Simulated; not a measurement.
# Ru4Th2, a composed functional: a self-consistent calculation at fixed positions

Program: an electronic-structure code (development build), plane waves with its own PAW datasets. The cell is strained, with displaced atoms. It was generated, and needn't be a real material.

## Input

Lengths are in Å, energies in eV and positions fractional. Keys for the starting density, mixing and convergence are left out.

```yaml
crystal:
  lattice:
    - [0.095632, 3.817951, 3.866273]
    - [3.827473, 0.080864, 3.881042]
    - [3.818729, 3.823975, 0.089608]
  atoms:
    - { symbol: Ru, position: [0.610725, 0.625504, 0.630419] }
    - { symbol: Ru, position: [0.130725, 0.615017, 0.629361] }
    - { symbol: Ru, position: [0.639937, 0.609449, 0.131932] }
    - { symbol: Ru, position: [0.625027, 0.136702, 0.619553] }
    - { symbol: Th, position: [0.027601, 0.009487, 0.975725] }
    - { symbol: Th, position: [0.242893, 0.280774, 0.205659] }
kpoints:
  mp_grid: { grid: [4, 4, 4], shift: [0.0, 0.0, 0.5] }
magnetization:
  spin_polarized: false
scf:
  occupations: { method: fermi_dirac }
  lower_state_search: "off"
hamiltonian:
  pseudopotentials: { kind: paw }
  xc: { exchange: { rpbe: 0.12, pbe: 0.88 }, correlation: pbe }
basis:
  ecutwfc: 420
```

## Result

- Free energy: -49991.3660 eV per cell, -8331.8943 eV per atom (its zero depends on the PAW datasets)
- Energy extrapolated to zero smearing: -49991.2553 eV per cell
- Valence electrons: 88
- k-points at the start of the run: 32
- Spin: not polarised

Electrons near each atom are the smooth valence density's integral over a sphere (radii in Å: Ru 1.40, Th 1.40). The spheres may overlap, only waves up to 11 Å⁻¹ are summed, and the values aren't ionic charges.

| Atom | Electrons |
|---|---|
| Ru 1 | 15.35 |
| Ru 2 | 15.39 |
| Ru 3 | 15.38 |
| Ru 4 | 15.37 |
| Th 5 | 8.77 |
| Th 6 | 8.81 |

Long-wave Fourier components of the smooth valence density, as its integral over the cell times exp(-iG·r), in electrons:

| h k l | d, Å | Re | Im |
|---|---|---|---|
| 1 1 1 | 4.484 | -13.0 | -10.3 |
| 0 1 0 | 4.358 | -14.2 | 8.46 |
| 0 0 1 | 4.346 | -9.13 | 12.0 |
| 1 0 0 | 4.336 | -10.8 | 9.29 |
| 1 1 0 | 3.827 | 1.49 | -0.50 |
| 1 0 1 | 3.779 | 3.66 | -2.10 |
| 0 1 1 | 3.773 | -0.21 | 0.02 |
| 1 2 1 | 2.724 | 6.03 | 0.99 |
| 2 1 1 | 2.715 | 5.84 | -2.69 |
| 1 1 2 | 2.701 | 5.65 | 1.71 |
| 0 1 -1 | 2.664 | 5.37 | -1.19 |
| 1 0 -1 | 2.651 | 5.30 | -0.32 |
| 1 -1 0 | 2.641 | 5.30 | -0.26 |
| 2 2 1 | 2.337 | 12.6 | -12.4 |

This state isn't known to be the ground state.
